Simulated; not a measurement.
# Er2Br2N2, RPBE: a self-consistent calculation at fixed positions

Program: an electronic-structure code (development build), plane waves with its own PAW datasets. The cell is a known structure type with other elements put in, then strained and with its atoms displaced. It was generated, and needn't be a real material.

## Input

Lengths are in Å, energies in eV and positions fractional. Keys for the starting density, mixing and convergence are left out.

```yaml
crystal:
  lattice:
    - [4.106582, -0.121202, -0.068629]
    - [-0.121202, 4.105306, -0.033318]
    - [-0.117475, -0.057031, 6.99821]
  atoms:
    - { symbol: Er, position: [0.003873, 0.495946, 0.165056] }
    - { symbol: Er, position: [0.485753, 0.987905, 0.847618] }
    - { symbol: Br, position: [0.945037, 0.515712, 0.64363] }
    - { symbol: Br, position: [0.429156, 0.985587, 0.391165] }
    - { symbol: "N", position: [0.969178, 0.958082, 0.026697] }
    - { symbol: "N", position: [0.523554, 0.461719, 0.010104] }
kpoints:
  mp_grid: { grid: [5, 5, 3], shift: [0.0, 0.5, 0.0] }
magnetization:
  spin_polarized: false
scf:
  occupations: { method: fermi_dirac }
  lower_state_search: "off"
hamiltonian:
  pseudopotentials: { kind: paw }
  xc: rpbe
basis:
  ecutwfc: 420
```

## Result

- Free energy: -30550.5316 eV per cell, -5091.7553 eV per atom (its zero depends on the PAW datasets)
- Energy extrapolated to zero smearing: -30550.0964 eV per cell
- Valence electrons: 68
- k-points at the start of the run: 38
- Spin: not polarised

Electrons near each atom are the smooth valence density's integral over a sphere (radii in Å: Er 1.40, Br 1.40, N 1.02). The spheres may overlap, only waves up to 11 Å⁻¹ are summed, and the values aren't ionic charges.

| Atom | Electrons |
|---|---|
| Er 1 | 20.12 |
| Er 2 | 20.00 |
| Br 3 | 6.09 |
| Br 4 | 6.10 |
| N 5 | 4.68 |
| N 6 | 4.68 |

Long-wave Fourier components of the smooth valence density, as its integral over the cell times exp(-iG·r), in electrons:

| h k l | d, Å | Re | Im |
|---|---|---|---|
| 0 0 1 | 6.995 | 22.7 | -1.05 |
| 0 1 0 | 4.099 | -0.05 | 1.79 |
| 1 0 0 | 4.099 | 0.19 | -0.94 |
| 1 0 -1 | 3.591 | 0.41 | 23.1 |
| 0 1 -1 | 3.564 | 1.68 | -21.0 |
| 0 1 1 | 3.510 | -0.92 | 21.0 |
| 0 0 2 | 3.497 | -5.57 | -0.70 |
| 1 0 1 | 3.485 | -1.68 | -21.3 |
| 1 -1 0 | 2.989 | -27.6 | -3.22 |
| 1 1 0 | 2.816 | -26.0 | -2.44 |
| 1 -1 -1 | 2.760 | -6.63 | 0.52 |
| 1 -1 1 | 2.737 | -4.84 | -0.35 |
| 1 0 -2 | 2.707 | -5.97 | 30.6 |
| 0 1 -2 | 2.684 | 3.84 | -28.4 |

This state isn't known to be the ground state.
